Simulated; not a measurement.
# HgSb2Na4, PBE: a self-consistent calculation at fixed positions

Program: an electronic-structure code (development build), plane waves with its own PAW datasets. The cell is a known structure type with other elements put in, then strained and with its atoms displaced. It was generated, and needn't be a real material.

## Input

Lengths are in Å, energies in eV and positions fractional. Keys for the starting density, mixing and convergence are left out.

```yaml
crystal:
  lattice:
    - [2.551295, 4.45482, 0.003886]
    - [-2.556081, 4.457583, -0.067525]
    - [-2.440089, 1.427921, 8.192171]
  atoms:
    - { symbol: Hg, position: [0.004519, 0.992687, 0.998499] }
    - { symbol: Sb, position: [0.093468, 0.827653, 0.262166] }
    - { symbol: Sb, position: [0.899686, 0.18679, 0.728504] }
    - { symbol: Na, position: [0.380067, 0.234027, 0.166068] }
    - { symbol: Na, position: [0.615772, 0.785096, 0.843939] }
    - { symbol: Na, position: [0.215123, 0.597008, 0.627859] }
    - { symbol: Na, position: [0.785036, 0.418115, 0.383711] }
kpoints:
  mp_grid: { grid: [4, 4, 3], shift: [0.0, 0.5, 0.0] }
magnetization:
  spin_polarized: false
scf:
  occupations: { method: fermi_dirac }
  lower_state_search: "off"
hamiltonian:
  pseudopotentials: { kind: paw }
  xc: pbe
basis:
  ecutwfc: 420
```

## Result

- Free energy: -32726.4868 eV per cell, -4675.2124 eV per atom (its zero depends on the PAW datasets)
- Energy extrapolated to zero smearing: -32726.4847 eV per cell
- Valence electrons: 86
- k-points at the start of the run: 24
- Spin: not polarised

Electrons near each atom are the smooth valence density's integral over a sphere (radii in Å: Hg 1.40, Sb 1.40, Na 1.40). The spheres may overlap, only waves up to 11 Å⁻¹ are summed, and the values aren't ionic charges.

| Atom | Electrons |
|---|---|
| Hg 1 | 19.36 |
| Sb 2 | 13.70 |
| Sb 3 | 13.62 |
| Na 4 | 8.32 |
| Na 5 | 8.31 |
| Na 6 | 8.33 |
| Na 7 | 8.34 |

Long-wave Fourier components of the smooth valence density, as its integral over the cell times exp(-iG·r), in electrons:

| h k l | d, Å | Re | Im |
|---|---|---|---|
| 0 0 1 | 8.236 | 12.4 | 0.26 |
| 1 1 0 | 4.396 | 29.1 | 0.11 |
| 1 0 0 | 4.372 | 26.8 | -0.18 |
| 0 1 1 | 4.339 | 27.6 | 1.30 |
| 0 1 0 | 4.213 | 14.9 | 0.72 |
| 1 1 1 | 4.173 | 12.8 | 1.46 |
| 1 0 -1 | 4.146 | 16.5 | -0.99 |
| 0 0 2 | 4.118 | -12.6 | -0.65 |
| 1 1 -1 | 3.638 | -5.33 | 0.90 |
| 1 0 1 | 3.629 | -5.55 | -0.98 |
| 0 1 2 | 3.549 | -4.69 | 1.55 |
| 0 1 -1 | 3.352 | 21.6 | 1.36 |
| 1 1 2 | 3.286 | 20.5 | -3.09 |
| 1 0 -2 | 3.270 | 21.9 | 1.97 |

This state isn't known to be the ground state.
